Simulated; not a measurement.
# Cl2Rh2Ca2, r2SCAN: a self-consistent calculation at fixed positions

Program: an electronic-structure code (development build), plane waves with its own PAW datasets. The cell is a known structure type with other elements put in, at an estimated volume. It was generated, and needn't be a real material.

## Input

Lengths are in Å, energies in eV and positions fractional. Keys for the starting density, mixing and convergence are left out.

```yaml
crystal:
  lattice:
    - [4.024221, 0.0, 0.0]
    - [0.0, 4.024221, 0.0]
    - [0.0, 0.0, 7.157543]
  atoms:
    - { symbol: Cl, position: [0.25, 0.25, 0.6495] }
    - { symbol: Cl, position: [0.75, 0.75, 0.3505] }
    - { symbol: Rh, position: [0.75, 0.25, 0.0] }
    - { symbol: Rh, position: [0.25, 0.75, 0.0] }
    - { symbol: Ca, position: [0.25, 0.25, 0.1949] }
    - { symbol: Ca, position: [0.75, 0.75, 0.8051] }
kpoints:
  mp_grid: { grid: [5, 5, 3], shift: [0.0, 0.0, 0.0] }
magnetization:
  spin_polarized: false
scf:
  occupations: { method: fermi_dirac }
  lower_state_search: "off"
hamiltonian:
  pseudopotentials: { kind: paw }
  xc: r2scan
basis:
  ecutwfc: 500
```

## Result

- Free energy: -18643.6065 eV per cell, -3107.2677 eV per atom (its zero depends on the PAW datasets)
- Energy extrapolated to zero smearing: -18643.5717 eV per cell
- Valence electrons: 68
- k-points at the start of the run: 12
- Spin: not polarised

Electrons near each atom are the smooth valence density's integral over a sphere (radii in Å: Cl 1.28, Rh 1.40, Ca 1.40). The spheres may overlap, only waves up to 11 Å⁻¹ are summed, and the values aren't ionic charges.

| Atom | Electrons |
|---|---|
| Cl 1 | 6.19 |
| Cl 2 | 6.19 |
| Rh 3 | 16.58 |
| Rh 4 | 16.58 |
| Ca 5 | 9.08 |
| Ca 6 | 9.08 |

Long-wave Fourier components of the smooth valence density, as its integral over the cell times exp(-iG·r), in electrons:

| h k l | d, Å | Re | Im |
|---|---|---|---|
| 0 0 1 | 7.157 | 29.8 | 0.00 |
| 0 0 2 | 3.579 | 12.2 | 0.00 |
| 0 1 1 | 3.508 | -5.09 | 0.00 |
| 0 1 -1 | 3.508 | 5.09 | 0.00 |
| 1 0 1 | 3.508 | -5.09 | 0.00 |
| 1 0 -1 | 3.508 | 5.09 | 0.00 |
| 1 1 0 | 2.846 | 3.44 | 0.00 |
| 1 -1 0 | 2.846 | -3.44 | 0.00 |
| 0 1 2 | 2.674 | -12.2 | 0.00 |
| 0 1 -2 | 2.674 | 12.2 | 0.00 |
| 1 0 2 | 2.674 | -12.2 | 0.00 |
| 1 0 -2 | 2.674 | 12.2 | 0.00 |
| 1 1 1 | 2.644 | 19.2 | 0.00 |
| 1 1 -1 | 2.644 | 19.2 | 0.00 |

This state isn't known to be the ground state.
